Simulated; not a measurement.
# Se2ErNa, PBE with spin-orbit coupling: a self-consistent calculation at fixed positions

Program: an electronic-structure code (development build), plane waves with its own PAW datasets. The cell is a known structure type with other elements put in, at an estimated volume. It was generated, and needn't be a real material.

## Input

Lengths are in Å, energies in eV and positions fractional. Keys for the starting density, mixing and convergence are left out.

```yaml
crystal:
  lattice:
    - [2.071788, 3.588438, 0.0]
    - [-2.071788, 3.588438, 0.0]
    - [0.0, -2.392292, 7.005894]
  atoms:
    - { symbol: Se, position: [0.258, 0.258, 0.774] }
    - { symbol: Se, position: [0.742, 0.742, 0.226] }
    - { symbol: Er, position: [0.0, 0.0, 0.0], spin: 3, spin_axis: [0.0, -0.32315, 0.94635] }
    - { symbol: Na, position: [0.5, 0.5, 0.5] }
kpoints:
  mp_grid: { grid: [5, 5, 3], shift: [0.0, 0.0, 0.5] }
magnetization:
  noncollinear: true
  spin_orbit: true
scf:
  occupations: { method: fermi_dirac }
hamiltonian:
  pseudopotentials: { kind: paw_fr }
  xc: pbe
basis:
  ecutwfc: 420
```

## Result

- Free energy: -24532.7888 eV per cell, -6133.1972 eV per atom (its zero depends on the PAW datasets)
- Energy extrapolated to zero smearing: -24532.7502 eV per cell
- Valence electrons: 63
- k-points at the start of the run: 24
- Spin: spinor wavefunctions
- Total spin moment of the cell: about (0.0, -1.0, 2.3) μB

Electrons near each atom are the smooth valence density's integral over a sphere (radii in Å: Se 1.40, Er 1.40, Na 1.40). The spheres may overlap, only waves up to 11 Å⁻¹ are summed, and the values aren't ionic charges. The spin moments are the program's own, under a smooth weight round each atom that overlaps its neighbours', so an atom can show some of a neighbour's spin and they needn't add up to the total.

| Atom | Electrons | Spin moment (x, y, z), μB |
|---|---|---|
| Se 1 | 15.08 | 0.00, -0.01, 0.02 |
| Se 2 | 15.08 | 0.00, -0.01, 0.02 |
| Er 3 | 19.82 | 0.00, -0.93, 2.14 |
| Na 4 | 8.24 | 0.00, 0.00, 0.00 |

Long-wave Fourier components of the smooth valence density, as its integral over the cell times exp(-iG·r), in electrons:

| h k l | d, Å | Re | Im |
|---|---|---|---|
| 0 0 1 | 7.006 | 16.1 | 0.00 |
| 0 1 0 | 3.537 | 7.56 | 0.00 |
| 1 0 0 | 3.537 | 7.56 | 0.00 |
| 1 1 -1 | 3.537 | 7.55 | 0.00 |
| 0 0 2 | 3.503 | -0.09 | 0.00 |
| 0 1 -1 | 3.396 | -1.02 | 0.00 |
| 1 0 -1 | 3.396 | -1.02 | 0.00 |
| 1 1 0 | 3.396 | -1.03 | 0.00 |
| 0 1 1 | 2.963 | 42.2 | 0.00 |
| 1 0 1 | 2.963 | 42.2 | 0.00 |
| 1 1 -2 | 2.963 | 42.2 | 0.00 |
| 0 1 -2 | 2.729 | 2.03 | 0.00 |
| 1 0 -2 | 2.729 | 2.03 | 0.00 |
| 1 1 1 | 2.729 | 2.02 | 0.00 |

This state isn't known to be the ground state. An open f shell has many self-consistent states, and a run often ends in a higher one.
